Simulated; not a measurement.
# Gd4As2Si4C2, a composed functional: a self-consistent calculation at fixed positions

Program: an electronic-structure code (development build), plane waves with its own PAW datasets. The cell is a known structure type with other elements put in, then strained and with its atoms displaced. It was generated, and needn't be a real material.

## Input

Lengths are in Å, energies in eV and positions fractional. Keys for the starting density, mixing and convergence are left out.

```yaml
crystal:
  lattice:
    - [6.895501, -0.048793, -0.021747]
    - [-0.048793, 7.112463, 0.052323]
    - [-0.013065, 0.031433, 4.126737]
  atoms:
    - { symbol: Gd, position: [0.175437, 0.675029, 0.485572] }
    - { symbol: Gd, position: [0.324035, 0.172442, 0.507498] }
    - { symbol: Gd, position: [0.822391, 0.323137, 0.499711] }
    - { symbol: Gd, position: [0.677093, 0.826026, 0.507042] }
    - { symbol: As, position: [0.00341, 0.000394, 0.004366] }
    - { symbol: As, position: [0.499158, 0.498192, 0.002011] }
    - { symbol: Si, position: [0.380216, 0.875578, 0.010675] }
    - { symbol: Si, position: [0.124074, 0.377785, 0.01679] }
    - { symbol: Si, position: [0.629285, 0.125061, 0.012242] }
    - { symbol: Si, position: [0.875377, 0.614353, 0.997959] }
    - { symbol: C, position: [0.996291, 0.999622, 0.501572] }
    - { symbol: C, position: [0.496865, 0.500998, 0.486752] }
kpoints:
  mp_grid: { grid: [3, 3, 4], shift: [0.5, 0.5, 0.0] }
magnetization:
  spin_polarized: false
scf:
  occupations: { method: fermi_dirac }
  lower_state_search: standard
hamiltonian:
  pseudopotentials: { kind: paw }
  xc: { exchange: r2scan, correlation: pbesol }
basis:
  ecutwfc: 500
```

## Result

- Free energy: -50209.9934 eV per cell, -4184.1661 eV per atom (its zero depends on the PAW datasets)
- Energy extrapolated to zero smearing: -50209.7830 eV per cell
- Valence electrons: 126
- k-points at the start of the run: 19
- Spin: not polarised

Electrons near each atom are the smooth valence density's integral over a sphere (radii in Å: Gd 1.40, As 1.40, Si 1.40, C 1.06). The spheres may overlap, only waves up to 11 Å⁻¹ are summed, and the values aren't ionic charges.

| Atom | Electrons |
|---|---|
| Gd 1 | 16.00 |
| Gd 2 | 15.99 |
| Gd 3 | 16.01 |
| Gd 4 | 16.00 |
| As 5 | 14.26 |
| As 6 | 14.29 |
| Si 7 | 3.51 |
| Si 8 | 3.51 |
| Si 9 | 3.52 |
| Si 10 | 3.51 |
| C 11 | 3.77 |
| C 12 | 3.77 |

Long-wave Fourier components of the smooth valence density, as its integral over the cell times exp(-iG·r), in electrons:

| h k l | d, Å | Re | Im |
|---|---|---|---|
| 0 1 0 | 7.111 | 0.31 | -0.30 |
| 1 0 0 | 6.895 | 0.01 | -0.06 |
| 1 -1 0 | 4.985 | 14.7 | -0.18 |
| 1 1 0 | 4.916 | 15.3 | 0.08 |
| 0 0 1 | 4.126 | -27.0 | -1.22 |
| 0 1 1 | 3.592 | 0.35 | 0.88 |
| 0 2 0 | 3.556 | 0.04 | -0.10 |
| 1 0 -1 | 3.550 | 1.09 | 0.46 |
| 0 1 -1 | 3.546 | -1.32 | -1.24 |
| 1 0 1 | 3.531 | -1.08 | -1.22 |
| 2 0 0 | 3.447 | -1.03 | -0.19 |
| 1 -1 -1 | 3.202 | 21.9 | -1.43 |
| 1 -2 0 | 3.178 | 28.1 | -0.23 |
| 1 1 1 | 3.170 | 22.6 | -2.44 |

This state isn't known to be the ground state.
